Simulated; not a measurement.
# F6SnCo, r2SCAN: a self-consistent calculation at fixed positions

Program: an electronic-structure code (development build), plane waves with its own PAW datasets. The cell is a crystal's, with a point defect. It was generated, and needn't be a real material.

## Input

Lengths are in Å, energies in eV and positions fractional. Keys for the starting density, mixing and convergence are left out.

```yaml
crystal:
  lattice:
    - [5.024333, 0.027954, 0.002872]
    - [-2.487957, 4.437322, -0.056661]
    - [-0.013579, -3.024363, 4.628807]
  atoms:
    - { symbol: F, position: [0.468676, 0.219411, 0.237393] }
    - { symbol: F, position: [0.025152, 0.458295, 0.264987] }
    - { symbol: Sn, position: [0.78369, 0.862613, 0.265442] }
    - { symbol: F, position: [0.587802, 0.81269, 0.768903] }
    - { symbol: F, position: [0.055841, 0.60734, 0.745615] }
    - { symbol: F, position: [0.217014, 0.173804, 0.769314] }
    - { symbol: Co, position: [0.470553, 0.969142, 0.509001] }
    - { symbol: F, position: [0.992413, 0.968462, 0.962695] }
kpoints:
  mp_grid: { grid: [4, 5, 4], shift: [0.5, 0.0, 0.5] }
magnetization:
  spin_polarized: false
scf:
  occupations: { method: fermi_dirac }
  lower_state_search: "off"
hamiltonian:
  pseudopotentials: { kind: paw }
  xc: r2scan
basis:
  ecutwfc: 500
```

## Result

- Free energy: -16015.6776 eV per cell, -2001.9597 eV per atom (its zero depends on the PAW datasets)
- Energy extrapolated to zero smearing: -16015.5935 eV per cell
- Valence electrons: 73
- k-points at the start of the run: 40
- Spin: not polarised

Electrons near each atom are the smooth valence density's integral over a sphere (radii in Å: F 0.96, Sn 1.40, Co 1.39). The spheres may overlap, only waves up to 11 Å⁻¹ are summed, and the values aren't ionic charges.

| Atom | Electrons |
|---|---|
| F 1 | 6.58 |
| F 2 | 6.60 |
| Sn 3 | 11.97 |
| F 4 | 6.57 |
| F 5 | 6.51 |
| F 6 | 6.62 |
| Co 7 | 16.25 |
| F 8 | 6.57 |

Long-wave Fourier components of the smooth valence density, as the integral over the cell of the density times exp(-iG·r), in electrons:

| h k l | d, Å | Re | Im |
|---|---|---|---|
| 0 0 1 | 4.591 | -8.25 | -1.89 |
| 0 1 -1 | 4.266 | -2.57 | -3.61 |
| 1 0 0 | 4.174 | -4.01 | 0.25 |
| 1 -1 0 | 4.136 | -3.99 | 2.93 |
| 1 0 -1 | 3.724 | 5.46 | 0.84 |
| 1 -1 1 | 3.703 | 18.5 | -2.66 |
| 0 1 0 | 3.696 | 20.8 | 7.31 |
| 0 1 -2 | 2.756 | 16.8 | -1.44 |
| 1 0 1 | 2.696 | 24.5 | 1.86 |
| 1 -1 -1 | 2.684 | 18.4 | -1.04 |
| 1 1 -1 | 2.567 | 3.77 | 3.21 |
| 1 -2 1 | 2.542 | 0.84 | -7.24 |
| 2 -1 0 | 2.512 | 0.41 | 6.91 |
| 1 0 -2 | 2.346 | -7.94 | -6.49 |

This state isn't known to be the ground state. Spin polarisation was switched off, and a magnetic state may lie much lower.
